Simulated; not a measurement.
# Sr2H2Br2MnI2, r2SCAN: a self-consistent calculation at fixed positions

Program: an electronic-structure code (development build), plane waves with its own PAW datasets. The cell is a stack of two films. It was generated, and needn't be a real material.

## Input

Lengths are in Å, energies in eV and positions fractional. Keys for the starting density, mixing and convergence are left out.

```yaml
crystal:
  lattice:
    - [6.992491, -0.03832, -0.037976]
    - [0.022851, -4.10852, 0.036346]
    - [-0.04443, -0.071309, 8.298766]
  atoms:
    - { symbol: Sr, position: [0.410985, 0.986971, 0.12752] }
    - { symbol: Sr, position: [0.1409, 0.483429, 0.405736] }
    - { symbol: H, position: [0.282703, 0.47191, 0.155021] }
    - { symbol: H, position: [0.264315, 0.003677, 0.405125] }
    - { symbol: Br, position: [0.933082, 0.979047, 0.137017] }
    - { symbol: Br, position: [0.598007, 0.473281, 0.42692] }
    - { symbol: Mn, position: [0.042774, 0.084255, 0.928482] }
    - { symbol: I, position: [0.321443, 0.11621, 0.650968] }
    - { symbol: I, position: [0.826377, 0.590163, 0.774421] }
kpoints:
  mp_grid: { grid: [3, 5, 2], shift: [0.0, 0.0, 0.0] }
magnetization:
  spin_polarized: false
scf:
  occupations: { method: fermi_dirac, width: 0.044 }
  lower_state_search: "off"
hamiltonian:
  pseudopotentials: { kind: paw }
  xc: r2scan
basis:
  ecutwfc: 500
```

## Result

- Free energy: -31690.0017 eV per cell, -3521.1113 eV per atom (its zero depends on the PAW datasets)
- Energy extrapolated to zero smearing: -31689.9823 eV per cell
- Valence electrons: 85
- k-points at the start of the run: 16
- Spin: not polarised

Electrons near each atom are the smooth valence density's integral over a sphere (radii in Å: Sr 1.40, H 0.66, Br 1.40, Mn 1.40, I 1.40). The spheres may overlap, only waves up to 11 Å⁻¹ are summed, and the values aren't ionic charges.

| Atom | Electrons |
|---|---|
| Sr 1 | 8.03 |
| Sr 2 | 8.15 |
| H 3 | 0.70 |
| H 4 | 0.69 |
| Br 5 | 6.64 |
| Br 6 | 6.11 |
| Mn 7 | 14.72 |
| I 8 | 15.17 |
| I 9 | 15.07 |

Long-wave Fourier components of the smooth valence density, as its integral over the cell times exp(-iG·r), in electrons:

| h k l | d, Å | Re | Im |
|---|---|---|---|
| 0 0 1 | 8.297 | 2.86 | 14.5 |
| 1 0 0 | 6.992 | 12.2 | -10.8 |
| 1 0 -1 | 5.376 | 19.9 | -0.27 |
| 1 0 1 | 5.318 | 10.1 | 14.4 |
| 0 0 2 | 4.149 | -4.62 | 0.16 |
| 0 1 0 | 4.108 | 9.07 | -8.26 |
| 0 1 1 | 3.707 | 18.5 | 1.79 |
| 0 1 -1 | 3.656 | 13.1 | 2.08 |
| 1 0 -2 | 3.585 | 12.6 | -25.7 |
| 1 1 0 | 3.559 | -14.5 | -17.5 |
| 1 0 2 | 3.551 | -7.29 | 8.43 |
| 1 -1 0 | 3.525 | 13.8 | -19.1 |
| 2 0 0 | 3.496 | -0.95 | 11.8 |
| 1 1 1 | 3.283 | 23.5 | -19.7 |

This state isn't known to be the ground state.
